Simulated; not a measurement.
# Te2Sn2Sb2, LDA with spin-orbit coupling: a self-consistent calculation at fixed positions

Program: an electronic-structure code (development build), plane waves with its own PAW datasets. The cell is a known structure type with other elements put in, at an estimated volume. It was generated, and needn't be a real material.

## Input

Lengths are in Å, energies in eV and positions fractional. Keys for the starting density, mixing and convergence are left out.

```yaml
crystal:
  lattice:
    - [2.130668, 3.690425, 0.0]
    - [-2.130668, 3.690425, 0.0]
    - [0.0, 0.0, 12.873155]
  atoms:
    - { symbol: Te, position: [0.3333, 0.3334, 0.7018] }
    - { symbol: Te, position: [0.6666, 0.6667, 0.2018] }
    - { symbol: Sn, position: [0.0, 0.0, 0.0] }
    - { symbol: Sn, position: [0.0, 0.0, 0.5] }
    - { symbol: Sb, position: [0.3333, 0.3334, 0.3923] }
    - { symbol: Sb, position: [0.6666, 0.6667, 0.8923] }
kpoints:
  mp_grid: { grid: [5, 5, 2], shift: [0.0, 0.0, 0.0] }
magnetization:
  noncollinear: true
  spin_orbit: true
scf:
  occupations: { method: fermi_dirac }
hamiltonian:
  pseudopotentials: { kind: paw_fr }
  xc: lda
basis:
  ecutwfc: 420
```

## Result

- Free energy: -38097.5178 eV per cell, -6349.5863 eV per atom (its zero depends on the PAW datasets)
- Energy extrapolated to zero smearing: -38097.4408 eV per cell
- Valence electrons: 90
- k-points at the start of the run: 18
- Spin: spinor wavefunctions, with every site's spin moment under 0.01 μB

Electrons near each atom are the smooth valence density's integral over a sphere (radii in Å: Te 1.40, Sn 1.40, Sb 1.40). The spheres may overlap, only waves up to 11 Å⁻¹ are summed, and the values aren't ionic charges.

| Atom | Electrons |
|---|---|
| Te 1 | 13.90 |
| Te 2 | 13.90 |
| Sn 3 | 12.22 |
| Sn 4 | 12.22 |
| Sb 5 | 13.09 |
| Sb 6 | 13.09 |

Long-wave Fourier components of the smooth valence density, as its integral over the cell times exp(-iG·r), in electrons:

| h k l | d, Å | Re | Im |
|---|---|---|---|
| 0 0 2 | 6.437 | 6.80 | 9.51 |
| 0 1 0 | 3.690 | -2.26 | 0.01 |
| 1 0 0 | 3.690 | -2.26 | -0.01 |
| 1 1 0 | 3.690 | -2.25 | 0.00 |
| 0 1 1 | 3.547 | 6.74 | 19.1 |
| 0 1 -1 | 3.547 | -6.73 | 19.1 |
| 1 0 1 | 3.547 | 6.73 | 19.1 |
| 1 0 -1 | 3.547 | -6.74 | 19.1 |
| 1 1 1 | 3.547 | -6.74 | -19.1 |
| 1 1 -1 | 3.547 | 6.74 | -19.1 |
| 0 0 4 | 3.218 | 7.21 | 26.6 |
| 0 1 2 | 3.201 | 23.2 | -3.47 |
| 0 1 -2 | 3.201 | 23.2 | 3.46 |
| 1 0 2 | 3.201 | 23.2 | -3.46 |

This state isn't known to be the ground state.
